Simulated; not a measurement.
# K4Ag2As2, a composed functional: a self-consistent calculation at fixed positions

Program: an electronic-structure code (development build), plane waves with its own PAW datasets. The cell matches entry 7209309 of the Crystallography Open Database, at 1.041 times its volume per atom.

## Input

Lengths are in Å, energies in eV and positions fractional. Keys for the starting density, mixing and convergence are left out.

```yaml
crystal:
  lattice:
    - [5.077271, 4.013172, 0.0]
    - [5.077271, -4.013172, 0.0]
    - [0.0, 0.0, -6.100832]
  atoms:
    - { symbol: K, position: [0.6873, 0.9699, 0.753] }
    - { symbol: K, position: [0.3127, 0.0301, 0.253] }
    - { symbol: K, position: [0.9699, 0.6873, 0.247] }
    - { symbol: K, position: [0.0301, 0.3127, 0.747] }
    - { symbol: Ag, position: [0.4982, 0.4982, 0.0] }
    - { symbol: Ag, position: [0.5018, 0.5018, 0.5] }
    - { symbol: As, position: [0.2419, 0.7581, 0.75] }
    - { symbol: As, position: [0.7581, 0.2419, 0.25] }
kpoints:
  mp_grid: { grid: [2, 2, 2], shift: [0, 0, 0] }
magnetization:
  spin_polarized: false
scf:
  occupations: { method: fermi_dirac }
hamiltonian:
  pseudopotentials: { kind: paw }
  xc: { preset: r2scan0, exx: 0.31 }
basis:
  ecutwfc: 500
```

## Result

The hybrid ran on the mesh above. Its free energy and density were then corrected to a 3×3×3 mesh, by adding the change that an r2SCAN run showed between the two meshes.

- Free energy: -31107.1563 eV per cell, -3888.3945 eV per atom (its zero depends on the PAW datasets)
- Valence electrons: 104
- k-points at the start of the run: 6
- Spin: not polarised

Electrons near each atom are the smooth valence density's integral over a sphere (radii in Å: K 1.40, Ag 1.40, As 1.40). The spheres may overlap, only waves up to 11 Å⁻¹ are summed, and the values aren't ionic charges.

| Atom | Electrons |
|---|---|
| K 1 | 7.83 |
| K 2 | 7.83 |
| K 3 | 7.83 |
| K 4 | 7.83 |
| Ag 5 | 18.11 |
| Ag 6 | 18.11 |
| As 7 | 14.04 |
| As 8 | 14.04 |

Long-wave Fourier components of the smooth valence density, as the integral over the cell of the density times exp(-iG·r), in electrons:

| h k l | d, Å | Re | Im |
|---|---|---|---|
| 0 1 0 | 6.297 | -23.9 | 0.00 |
| 1 0 0 | 6.297 | -23.9 | 0.00 |
| 1 1 0 | 5.077 | 43.5 | 0.00 |
| 0 1 1 | 4.382 | -15.3 | -0.08 |
| 0 1 -1 | 4.382 | 15.3 | -0.08 |
| 1 0 1 | 4.382 | 15.3 | -0.08 |
| 1 0 -1 | 4.382 | -15.3 | -0.08 |
| 1 -1 0 | 4.013 | 0.90 | 0.00 |
| 1 1 1 | 3.903 | 0.00 | 1.05 |
| 1 1 -1 | 3.903 | 0.00 | 1.05 |
| 1 -1 1 | 3.353 | -19.4 | 0.00 |
| 1 -1 -1 | 3.353 | 19.4 | 0.00 |
| 0 2 0 | 3.148 | 7.95 | 0.00 |
| 2 0 0 | 3.148 | 7.95 | 0.00 |

This state isn't known to be the ground state.
